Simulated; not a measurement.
# F6Ti2BaAg2S2, a composed functional: a self-consistent calculation at fixed positions

Program: an electronic-structure code (development build), plane waves with its own PAW datasets. The cell is a stack of two films. It was generated, and needn't be a real material.

## Input

Lengths are in Å, energies in eV and positions fractional. Keys for the starting density, mixing and convergence are left out.

```yaml
crystal:
  lattice:
    - [4.871188, 0.151464, 0.083507]
    - [-2.566764, -4.133633, -0.032043]
    - [0.20583, -0.027636, 11.707012]
  atoms:
    - { symbol: F, position: [0.937572, 0.095413, 0.282732] }
    - { symbol: F, position: [0.492275, 0.517156, 0.283753] }
    - { symbol: F, position: [0.370107, 0.979978, 0.285407] }
    - { symbol: F, position: [0.292172, 0.62402, 0.062101] }
    - { symbol: F, position: [0.704948, 0.193604, 0.060131] }
    - { symbol: F, position: [0.812538, 0.727601, 0.053209] }
    - { symbol: Ti, position: [0.291527, 0.190746, 0.404957] }
    - { symbol: Ti, position: [0.591915, 0.860771, 0.169269] }
    - { symbol: Ba, position: [0.374231, 0.132021, 0.902802] }
    - { symbol: Ag, position: [0.057378, 0.490826, 0.722798] }
    - { symbol: Ag, position: [0.74025, 0.822855, 0.597928] }
    - { symbol: S, position: [0.077751, 0.492457, 0.531589] }
    - { symbol: S, position: [0.73155, 0.844284, 0.773161] }
kpoints:
  mp_grid: { grid: [5, 5, 2], shift: [0.5, 0.0, 0.0] }
magnetization:
  spin_polarized: false
scf:
  occupations: { method: fermi_dirac }
  lower_state_search: "off"
hamiltonian:
  pseudopotentials: { kind: paw }
  xc: { exchange: b88, correlation: pbe }
basis:
  ecutwfc: 420
```

## Result

- Free energy: -32879.8918 eV per cell, -2529.2224 eV per atom (its zero depends on the PAW datasets)
- Energy extrapolated to zero smearing: -32879.7525 eV per cell
- Valence electrons: 126
- k-points at the start of the run: 26
- Spin: not polarised

Electrons near each atom are the smooth valence density's integral over a sphere (radii in Å: F 0.96, Ti 1.40, Ba 1.40, Ag 1.40, S 1.32). The spheres may overlap, only waves up to 11 Å⁻¹ are summed, and the values aren't ionic charges.

| Atom | Electrons |
|---|---|
| F 1 | 6.73 |
| F 2 | 6.76 |
| F 3 | 6.78 |
| F 4 | 6.74 |
| F 5 | 6.75 |
| F 6 | 6.70 |
| Ti 7 | 11.01 |
| Ti 8 | 11.84 |
| Ba 9 | 7.38 |
| Ag 10 | 18.17 |
| Ag 11 | 18.33 |
| S 12 | 5.36 |
| S 13 | 5.67 |

Long-wave Fourier components of the smooth valence density, as its integral over the cell times exp(-iG·r), in electrons:

| h k l | d, Å | Re | Im |
|---|---|---|---|
| 0 0 1 | 11.702 | -4.39 | -3.34 |
| 0 0 2 | 5.851 | -12.8 | -19.6 |
| 1 -1 0 | 4.291 | 6.27 | 21.5 |
| 1 -1 1 | 4.065 | -17.3 | -12.2 |
| 1 0 0 | 4.057 | -2.63 | 7.67 |
| 0 1 0 | 4.052 | 4.11 | 13.0 |
| 1 -1 -1 | 3.993 | -12.8 | 6.89 |
| 0 0 3 | 3.901 | 17.9 | -4.74 |
| 1 0 1 | 3.872 | -15.0 | 26.7 |
| 0 1 1 | 3.836 | -6.86 | -16.0 |
| 0 1 -1 | 3.821 | 6.96 | 18.9 |
| 1 0 -1 | 3.795 | -3.36 | -20.0 |
| 1 -1 2 | 3.506 | 32.3 | -4.85 |
| 1 -1 -2 | 3.416 | -17.0 | -17.3 |

This state isn't known to be the ground state.
